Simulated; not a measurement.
# MgTl, r2SCAN: a self-consistent calculation at fixed positions

Program: an electronic-structure code (development build), plane waves with its own PAW datasets. The system is an isolated atom, molecule or cluster in a periodic box.

## Input

Lengths are in Å, energies in eV and positions fractional. Keys for the starting density, mixing and convergence are left out.

```yaml
crystal:
  lattice:
    - [12.029228, 0.0, 0.0]
    - [0.0, 11.162209, 0.0]
    - [0.0, 0.0, 10.439843]
  atoms:
    - { symbol: Mg, position: [0.581977002, 0.443036355, 0.515133045], spin: 0.5 }
    - { symbol: Tl, position: [0.418022998, 0.556963645, 0.484866955], spin: 0.5 }
kpoints:
  mp_grid: { grid: [1, 1, 1], shift: [0.0, 0.0, 0.0] }
magnetization:
  spin_polarized: true
scf:
  occupations: { method: fermi_dirac, width: 0.02 }
hamiltonian:
  pseudopotentials: { kind: paw }
  xc: r2scan
basis:
  ecutwfc: 500
```

## Result

- Free energy: -13380.9709 eV per cell, -6690.4854 eV per atom (its zero depends on the PAW datasets)
- Energy extrapolated to zero smearing: -13380.9709 eV per cell
- Valence electrons: 23
- k-points at the start of the run: 1
- Spin: collinear
- Total spin moment of the cell: about 1.0 μB

Electrons near each atom are the smooth valence density's integral over a sphere (radii in Å: Mg 1.40, Tl 1.40). The spheres may overlap, only waves up to 11 Å⁻¹ are summed, and the values aren't ionic charges. The spin moments are the program's own, from other spheres that don't overlap.

| Atom | Electrons | Spin moment, μB |
|---|---|---|
| Mg 1 | 8.95 | 0.02 |
| Tl 2 | 11.30 | 0.05 |

Long-wave Fourier components of the smooth valence density, as its integral over the cell times exp(-iG·r), in electrons:

| h k l | d, Å | Re | Im |
|---|---|---|---|
| 1 0 0 | 12.029 | -19.2 | -1.38 |
| 0 1 0 | 11.162 | -20.5 | 0.97 |
| 0 0 1 | 10.440 | -21.7 | -0.26 |
| 1 1 0 | 8.182 | 20.7 | 0.39 |
| 1 -1 0 | 8.182 | 13.6 | 1.91 |
| 1 0 1 | 7.885 | 17.2 | 1.45 |
| 1 0 -1 | 7.885 | 19.0 | 1.00 |
| 0 1 1 | 7.625 | 20.3 | -0.66 |
| 0 1 -1 | 7.625 | 18.6 | -1.05 |
| 1 1 1 | 6.440 | -19.6 | -0.58 |
| 1 1 -1 | 6.440 | -19.7 | -0.13 |
| 1 -1 1 | 6.440 | -11.4 | -1.77 |
| 1 -1 -1 | 6.440 | -14.4 | -1.57 |
| 2 0 0 | 6.015 | 10.1 | 1.72 |

This state isn't known to be the ground state.
